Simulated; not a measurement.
# Co2Se2, r2SCAN: a self-consistent calculation at fixed positions

Program: an electronic-structure code (development build), plane waves with its own PAW datasets. The cell is a known structure type with other elements put in, at an estimated volume. It was generated, and needn't be a real material.

## Input

Lengths are in Å, energies in eV and positions fractional. Keys for the starting density, mixing and convergence are left out.

```yaml
crystal:
  lattice:
    - [5.41199537, 2.70599768, 2.70599768]
    - [2.70599768, 5.41199537, 2.70599768]
    - [2.70599768, 2.70599768, 5.41199537]
  symmetry: { detect: false, time_reversal: true }
  atoms:
    - { symbol: Co, position: [0.0, 0.0, 0.0], spin: 3.0 }
    - { symbol: Co, position: [0.5, 0.5, 0.5], spin: -3.0 }
    - { symbol: Se, position: [0.25, 0.25, 0.25] }
    - { symbol: Se, position: [0.75, 0.75, 0.75] }
kpoints:
  mp_grid: { grid: [6, 6, 6], shift: [0.5, 0.5, 0.5] }
magnetization:
  spin_polarized: true
scf:
  occupations: { method: fermi_dirac }
hamiltonian:
  pseudopotentials: { kind: paw }
  xc: r2scan
basis:
  ecutwfc: 500
```

## Result

- Free energy: -21219.5340 eV per cell, -5304.8835 eV per atom (its zero depends on the PAW datasets)
- Energy extrapolated to zero smearing: -21219.5310 eV per cell
- Valence electrons: 66
- k-points at the start of the run: 108
- Spin: collinear
- Total spin moment of the cell: about 0.0 μB

Electrons near each atom are the smooth valence density's integral over a sphere (radii in Å: Co 1.39, Se 1.40). The spheres may overlap, only waves up to 11 Å⁻¹ are summed, and the values aren't ionic charges. The spin moments are the program's own, from other spheres that don't overlap.

| Atom | Electrons | Spin moment, μB |
|---|---|---|
| Co 1 | 15.96 | 2.44 |
| Co 2 | 15.96 | -2.44 |
| Se 3 | 15.14 | 0.00 |
| Se 4 | 15.14 | 0.00 |

Long-wave Fourier components of the smooth valence density, as the integral over the cell of the density times exp(-iG·r), in electrons:

| h k l | d, Å | Re | Im |
|---|---|---|---|
| 0 1 1 | 3.125 | 3.00 | 0.00 |
| 1 0 1 | 3.125 | 3.05 | 0.00 |
| 1 1 0 | 3.125 | 3.00 | 0.00 |
| 2 2 2 | 3.125 | 3.00 | 0.00 |
| 1 2 1 | 2.706 | 43.8 | 0.00 |
| 1 1 2 | 2.706 | 43.8 | 0.00 |
| 2 1 1 | 2.706 | 43.8 | 0.00 |
| 0 1 -1 | 1.913 | 33.5 | 0.00 |
| 1 -1 0 | 1.913 | 33.5 | 0.00 |
| 1 0 -1 | 1.913 | 33.2 | 0.00 |
| 2 3 3 | 1.913 | 33.2 | 0.00 |
| 3 3 2 | 1.913 | 33.2 | 0.00 |
| 3 2 3 | 1.913 | 33.4 | 0.00 |
| 0 2 0 | 1.632 | 3.49 | 0.00 |

This state isn't known to be the ground state.
